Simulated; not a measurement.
# TeBrS3Cu3, PBEsol: a self-consistent calculation at fixed positions

Program: an electronic-structure code (development build), plane waves with its own PAW datasets. The cell is a known structure type with other elements put in, then strained and with its atoms displaced. It was generated, and needn't be a real material.

## Input

Lengths are in Å, energies in eV and positions fractional. Keys for the starting density, mixing and convergence are left out.

```yaml
crystal:
  lattice:
    - [3.792699, 2.117971, 3.562214]
    - [-3.876285, 2.183851, 3.610569]
    - [0.015262, -4.308959, 3.590766]
  atoms:
    - { symbol: Te, position: [0.247326, 0.253951, 0.260579] }
    - { symbol: Br, position: [0.566518, 0.573759, 0.578797] }
    - { symbol: S, position: [0.976409, 0.475146, 0.971522] }
    - { symbol: S, position: [0.982108, 0.960748, 0.462255] }
    - { symbol: S, position: [0.455254, 0.973558, 0.978841] }
    - { symbol: Cu, position: [0.77347, 0.191389, 0.772026], spin: 1, spin_axis: [-0.03078, -0.48453, 0.87423] }
    - { symbol: Cu, position: [0.771378, 0.774288, 0.19672], spin: 1, spin_axis: [0.83749, -0.41041, -0.36081] }
    - { symbol: Cu, position: [0.193867, 0.774753, 0.76633], spin: 1, spin_axis: [0.9169, -0.33495, 0.21705] }
kpoints:
  mp_grid: { grid: [3, 3, 3], shift: [0.5, 0.5, 0.5] }
magnetization:
  noncollinear: true
  spin_orbit: false
scf:
  occupations: { method: methfessel_paxton, width: 0.192 }
hamiltonian:
  pseudopotentials: { kind: paw }
  xc: pbesol
basis:
  ecutwfc: 420
```

## Result

- Free energy: -32059.8964 eV per cell, -4007.4871 eV per atom (its zero depends on the PAW datasets)
- Energy extrapolated to zero smearing: -32059.8968 eV per cell
- Valence electrons: 98
- k-points at the start of the run: 27
- Spin: spinor wavefunctions, with every site's spin moment under 0.01 μB

Electrons near each atom are the smooth valence density's integral over a sphere (radii in Å: Te 1.40, Br 1.40, S 1.32, Cu 1.40). The spheres may overlap, only waves up to 11 Å⁻¹ are summed, and the values aren't ionic charges.

| Atom | Electrons |
|---|---|
| Te 1 | 14.00 |
| Br 2 | 6.13 |
| S 3 | 5.30 |
| S 4 | 5.35 |
| S 5 | 5.30 |
| Cu 6 | 18.39 |
| Cu 7 | 18.48 |
| Cu 8 | 18.59 |

Long-wave Fourier components of the smooth valence density, as its integral over the cell times exp(-iG·r), in electrons:

| h k l | d, Å | Re | Im |
|---|---|---|---|
| 0 1 0 | 5.680 | 11.0 | 8.57 |
| 1 0 0 | 5.563 | 10.9 | 7.05 |
| 0 0 1 | 5.542 | 8.98 | 7.87 |
| 0 1 1 | 4.180 | 3.84 | 6.37 |
| 1 0 1 | 4.161 | 3.82 | 7.36 |
| 1 1 0 | 4.131 | 4.01 | 6.64 |
| 1 -1 0 | 3.834 | -0.38 | 0.18 |
| 0 1 -1 | 3.783 | -0.69 | -0.36 |
| 1 0 -1 | 3.727 | -1.16 | 1.08 |
| 1 1 1 | 3.588 | -12.0 | 55.6 |
| 1 -1 1 | 3.165 | -9.41 | -49.2 |
| 1 -1 -1 | 3.141 | -10.2 | 49.5 |
| 1 1 -1 | 3.092 | -9.21 | -49.7 |
| 0 2 0 | 2.840 | -38.4 | 0.01 |

This state isn't known to be the ground state.
